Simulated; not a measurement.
# Ca2Ir2O6, r2SCAN +U: a self-consistent calculation at fixed positions

Program: an electronic-structure code (development build), plane waves with its own PAW datasets. The cell matches entry 9010359 of the Crystallography Open Database, at 0.970 times its volume per atom.

## Input

Lengths are in Å, energies in eV and positions fractional. Keys for the starting density, mixing and convergence are left out.

```yaml
crystal:
  lattice:
    - [1.55117106, 4.88722064, 0.0]
    - [1.55117106, -4.88722064, 0.0]
    - [0.0, 0.0, -7.220366]
  atoms:
    - { symbol: Ca, position: [0.25028, 0.74972, 0.013] }
    - { symbol: Ca, position: [0.74972, 0.25028, 0.513] }
    - { symbol: Ir, position: [0.0002, 0.9998, 0.761] }
    - { symbol: Ir, position: [0.9998, 0.0002, 0.261] }
    - { symbol: O, position: [0.92547, 0.07453, 0.00793] }
    - { symbol: O, position: [0.07453, 0.92547, 0.50793] }
    - { symbol: O, position: [0.62873, 0.37127, 0.80835] }
    - { symbol: O, position: [0.37127, 0.62873, 0.30835] }
    - { symbol: O, position: [0.62505, 0.37495, 0.20729] }
    - { symbol: O, position: [0.37495, 0.62505, 0.70729] }
kpoints:
  mp_grid: { grid: [6, 6, 3], shift: [0.0, 0.0, 0.0] }
magnetization:
  spin_polarized: false
scf:
  occupations: { method: gaussian, width: 0.1702 }
  lower_state_search: "off"
hamiltonian:
  pseudopotentials: { kind: paw }
  xc: r2scan
  hubbard:
    projectors: all-electron-ortho-atomic
    sites: [{ species: Ir, l: d, u_eff: 1.78 }]
basis:
  ecutwfc: 500
```

## Result

- Free energy: -30952.8020 eV per cell, -3095.2802 eV per atom (its zero depends on the PAW datasets)
- Energy extrapolated to zero smearing: -30952.7563 eV per cell
- Valence electrons: 90
- k-points at the start of the run: 26
- Spin: not polarised

Electrons near each atom are the smooth valence density's integral over a sphere (radii in Å: Ca 1.40, Ir 1.40, O 0.95). The spheres may overlap, only waves up to 11 Å⁻¹ are summed, and the values aren't ionic charges.

| Atom | Electrons |
|---|---|
| Ca 1 | 8.65 |
| Ca 2 | 8.65 |
| Ir 3 | 16.63 |
| Ir 4 | 16.63 |
| O 5 | 5.83 |
| O 6 | 5.83 |
| O 7 | 5.76 |
| O 8 | 5.76 |
| O 9 | 5.77 |
| O 10 | 5.77 |

Eigenvalues of the Hubbard occupation matrices (for one spin):

- Ir 3 5d: 0.42 0.44 0.77 0.94 0.98
- Ir 4 5d: 0.42 0.44 0.77 0.94 0.98

Long-wave Fourier components of the smooth valence density, as its integral over the cell times exp(-iG·r), in electrons:

| h k l | d, Å | Re | Im |
|---|---|---|---|
| 1 -1 0 | 4.887 | 17.5 | 0.00 |
| 1 -1 1 | 4.047 | 0.15 | 1.85 |
| 1 -1 -1 | 4.047 | -0.15 | 1.85 |
| 0 0 2 | 3.610 | -15.8 | 1.61 |
| 0 1 0 | 2.957 | 14.8 | 0.00 |
| 1 0 0 | 2.957 | 14.8 | 0.00 |
| 1 -1 2 | 2.904 | -24.1 | 3.60 |
| 1 -1 -2 | 2.904 | -24.1 | -3.60 |
| 0 1 1 | 2.736 | 0.59 | 2.78 |
| 0 1 -1 | 2.736 | -0.59 | 2.78 |
| 1 0 1 | 2.736 | -0.59 | -2.78 |
| 1 0 -1 | 2.736 | 0.59 | -2.78 |
| 2 -2 0 | 2.444 | 7.14 | 0.00 |
| 2 -2 1 | 2.315 | -0.22 | 6.94 |

This state isn't known to be the ground state.
